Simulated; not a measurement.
# Ag2F8Ru2, PBE with spin-orbit coupling: a self-consistent calculation at fixed positions

Program: an electronic-structure code (development build), plane waves with its own PAW datasets. The cell is a known structure type with other elements put in, then strained and with its atoms displaced. It was generated, and needn't be a real material.

## Input

Lengths are in Å, energies in eV and positions fractional. Keys for the starting density, mixing and convergence are left out.

```yaml
crystal:
  lattice:
    - [0.110678, 5.633975, -0.04959]
    - [5.644451, 0.110678, 0.121518]
    - [2.764077, 2.918639, -5.114791]
  atoms:
    - { symbol: Ag, position: [0.24679, 0.232403, 0.517774] }
    - { symbol: Ag, position: [0.759842, 0.756412, 0.490661] }
    - { symbol: F, position: [0.565777, 0.08451, 0.216736] }
    - { symbol: F, position: [0.046142, 0.182721, 0.241288] }
    - { symbol: F, position: [0.235342, 0.71984, 0.207691] }
    - { symbol: F, position: [0.728909, 0.547175, 0.250083] }
    - { symbol: F, position: [0.951333, 0.769417, 0.823995] }
    - { symbol: F, position: [0.495547, 0.941566, 0.751149] }
    - { symbol: F, position: [0.302531, 0.488388, 0.727649] }
    - { symbol: F, position: [0.78839, 0.27043, 0.768365] }
    - { symbol: Ru, position: [0.484663, 0.994242, 0.997285] }
    - { symbol: Ru, position: [0.988071, 0.481349, 0.99128] }
kpoints:
  mp_grid: { grid: [4, 4, 4], shift: [0.0, 0.0, 0.5] }
magnetization:
  noncollinear: true
  spin_orbit: true
scf:
  occupations: { method: fermi_dirac }
hamiltonian:
  pseudopotentials: { kind: paw_fr }
  xc: pbe
basis:
  ecutwfc: 420
```

## Result

- Free energy: -33400.5971 eV per cell, -2783.3831 eV per atom (its zero depends on the PAW datasets)
- Energy extrapolated to zero smearing: -33400.3256 eV per cell
- Valence electrons: 126
- k-points at the start of the run: 32
- Spin: spinor wavefunctions, with every site's spin moment under 0.01 μB

Electrons near each atom are the smooth valence density's integral over a sphere (radii in Å: Ag 1.40, F 0.96, Ru 1.40). The spheres may overlap, only waves up to 11 Å⁻¹ are summed, and the values aren't ionic charges.

| Atom | Electrons |
|---|---|
| Ag 1 | 17.78 |
| Ag 2 | 17.82 |
| F 3 | 6.72 |
| F 4 | 6.71 |
| F 5 | 6.86 |
| F 6 | 6.78 |
| F 7 | 6.98 |
| F 8 | 6.85 |
| F 9 | 6.78 |
| F 10 | 6.74 |
| Ru 11 | 16.64 |
| Ru 12 | 16.92 |

Long-wave Fourier components of the smooth valence density, as its integral over the cell times exp(-iG·r), in electrons:

| h k l | d, Å | Re | Im |
|---|---|---|---|
| 0 0 1 | 5.146 | -0.15 | 1.29 |
| 0 1 0 | 5.039 | 2.85 | -0.17 |
| 1 0 1 | 4.979 | 3.00 | -0.29 |
| 1 0 0 | 4.900 | 0.45 | 2.39 |
| 0 1 1 | 4.855 | 0.42 | 0.09 |
| 1 1 1 | 4.065 | -4.56 | -3.55 |
| 1 -1 0 | 3.906 | -5.90 | -0.10 |
| 1 1 0 | 3.218 | -43.9 | -1.91 |
| 1 -1 1 | 3.179 | -52.4 | -3.16 |
| 1 1 2 | 3.163 | -47.9 | -3.88 |
| 1 -1 -1 | 3.048 | -43.3 | 0.41 |
| 0 1 -1 | 2.990 | -0.33 | 2.82 |
| 1 0 2 | 2.955 | -6.81 | 4.54 |
| 1 0 -1 | 2.905 | -0.45 | 1.73 |

A later search on this cell and these settings reached a state 104 meV per atom lower, so the state above isn't the ground state.
